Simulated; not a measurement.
# SmRb5, PBE: a self-consistent calculation at fixed positions

Program: an electronic-structure code (development build), plane waves with its own PAW datasets. The cell is a known structure type with other elements put in, then strained and with its atoms displaced. It was generated, and needn't be a real material.

## Input

Lengths are in Å, energies in eV and positions fractional. Keys for the starting density, mixing and convergence are left out.

```yaml
crystal:
  lattice:
    - [3.687049, 6.470439, 0.033971]
    - [-3.810761, 6.541864, -0.00306]
    - [0.028736, 0.013849, 5.809375]
  atoms:
    - { symbol: Sm, position: [0.037167, 0.971829, 0.967752] }
    - { symbol: Rb, position: [0.547085, 0.491254, 0.468153] }
    - { symbol: Rb, position: [0.473437, 0.012396, 0.521893] }
    - { symbol: Rb, position: [0.006428, 0.491922, 0.497327] }
    - { symbol: Rb, position: [0.324254, 0.341414, 0.013963] }
    - { symbol: Rb, position: [0.676278, 0.666495, 0.951218] }
kpoints:
  mp_grid: { grid: [3, 3, 3], shift: [0.5, 0.5, 0.5] }
magnetization:
  spin_polarized: false
scf:
  occupations: { method: fermi_dirac }
  lower_state_search: "off"
hamiltonian:
  pseudopotentials: { kind: paw }
  xc: pbe
basis:
  ecutwfc: 420
```

## Result

- Free energy: -24571.7229 eV per cell, -4095.2871 eV per atom (its zero depends on the PAW datasets)
- Energy extrapolated to zero smearing: -24571.1492 eV per cell
- Valence electrons: 61
- k-points at the start of the run: 14
- Spin: not polarised

Electrons near each atom are the smooth valence density's integral over a sphere (radii in Å: Sm 1.40, Rb 1.40). The spheres may overlap, only waves up to 11 Å⁻¹ are summed, and the values aren't ionic charges.

| Atom | Electrons |
|---|---|
| Sm 1 | 13.61 |
| Rb 2 | 7.50 |
| Rb 3 | 7.50 |
| Rb 4 | 7.50 |
| Rb 5 | 7.50 |
| Rb 6 | 7.51 |

Long-wave Fourier components of the smooth valence density, as its integral over the cell times exp(-iG·r), in electrons:

| h k l | d, Å | Re | Im |
|---|---|---|---|
| 0 1 0 | 6.550 | -1.47 | 1.26 |
| 1 1 0 | 6.505 | -1.53 | -3.01 |
| 1 0 0 | 6.442 | -0.14 | -2.53 |
| 0 0 1 | 5.809 | 5.77 | 3.57 |
| 0 1 -1 | 4.359 | 13.1 | -0.75 |
| 1 1 1 | 4.343 | 12.9 | 1.42 |
| 1 0 1 | 4.338 | 10.0 | -1.39 |
| 0 1 1 | 4.333 | 8.38 | 6.58 |
| 1 1 -1 | 4.322 | 9.24 | 1.87 |
| 1 0 -1 | 4.291 | 12.0 | -5.12 |
| 1 2 0 | 3.785 | 15.6 | 1.96 |
| 1 -1 0 | 3.748 | 14.5 | -6.46 |
| 2 1 0 | 3.723 | 15.5 | 0.83 |
| 0 2 0 | 3.275 | 18.2 | 3.72 |

This state isn't known to be the ground state.
